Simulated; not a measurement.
# LiBr, PBE0: a self-consistent calculation at fixed positions

Program: an electronic-structure code (development build), plane waves with its own PAW datasets. The cell is strained, with displaced atoms. It was generated, and needn't be a real material.

## Input

Lengths are in Å, energies in eV and positions fractional. Keys for the starting density, mixing and convergence are left out.

```yaml
crystal:
  lattice:
    - [-0.090054, 2.870348, 2.768598]
    - [2.750662, -0.079546, 2.75809]
    - [2.72969, 2.838867, -0.058574]
  atoms:
    - { symbol: Li, position: [0.030566, 0.947695, 0.977769] }
    - { symbol: Br, position: [0.525569, 0.516798, 0.485767] }
kpoints:
  mp_grid: { grid: [3, 3, 3], shift: [0, 0, 0] }
magnetization:
  spin_polarized: false
scf:
  occupations: { method: fermi_dirac }
hamiltonian:
  pseudopotentials: { kind: paw }
  xc: pbe0
basis:
  ecutwfc: 420
```

## Result

The hybrid ran on the mesh above. Its free energy and density were then corrected to a 5×6×6 mesh, by adding the change that a PBE run showed between the two meshes.

- Free energy: -2992.9523 eV per cell, -1496.4761 eV per atom (its zero depends on the PAW datasets)
- Valence electrons: 10
- k-points at the start of the run: 14
- Spin: not polarised

Electrons near each atom are the smooth valence density's integral over a sphere (radii in Å: Li 1.40, Br 1.40). The spheres may overlap, only waves up to 11 Å⁻¹ are summed, and the values aren't ionic charges.

| Atom | Electrons |
|---|---|
| Li 1 | 2.46 |
| Br 2 | 6.13 |

Long-wave Fourier components of the smooth valence density, as its integral over the cell times exp(-iG·r), in electrons:

| h k l | d, Å | Re | Im |
|---|---|---|---|
| 1 0 0 | 3.310 | -1.54 | 0.18 |
| 0 1 0 | 3.291 | -1.60 | 1.00 |
| 0 0 1 | 3.262 | -1.49 | -0.04 |
| 1 1 1 | 3.172 | -1.36 | 1.10 |
| 1 0 1 | 2.892 | 4.44 | -0.28 |
| 1 1 0 | 2.792 | 4.10 | -0.40 |
| 0 1 1 | 2.783 | 3.99 | 0.75 |
| 1 -1 0 | 2.046 | 2.14 | -0.80 |
| 0 1 -1 | 2.027 | 2.25 | 0.14 |
| 1 0 -1 | 1.996 | 2.10 | -0.66 |
| 2 1 1 | 1.991 | 2.16 | -0.10 |
| 1 1 2 | 1.967 | 2.01 | 0.55 |
| 1 2 1 | 1.946 | 1.79 | 0.67 |
| 1 -1 1 | 1.756 | 1.06 | -0.55 |

This state isn't known to be the ground state.
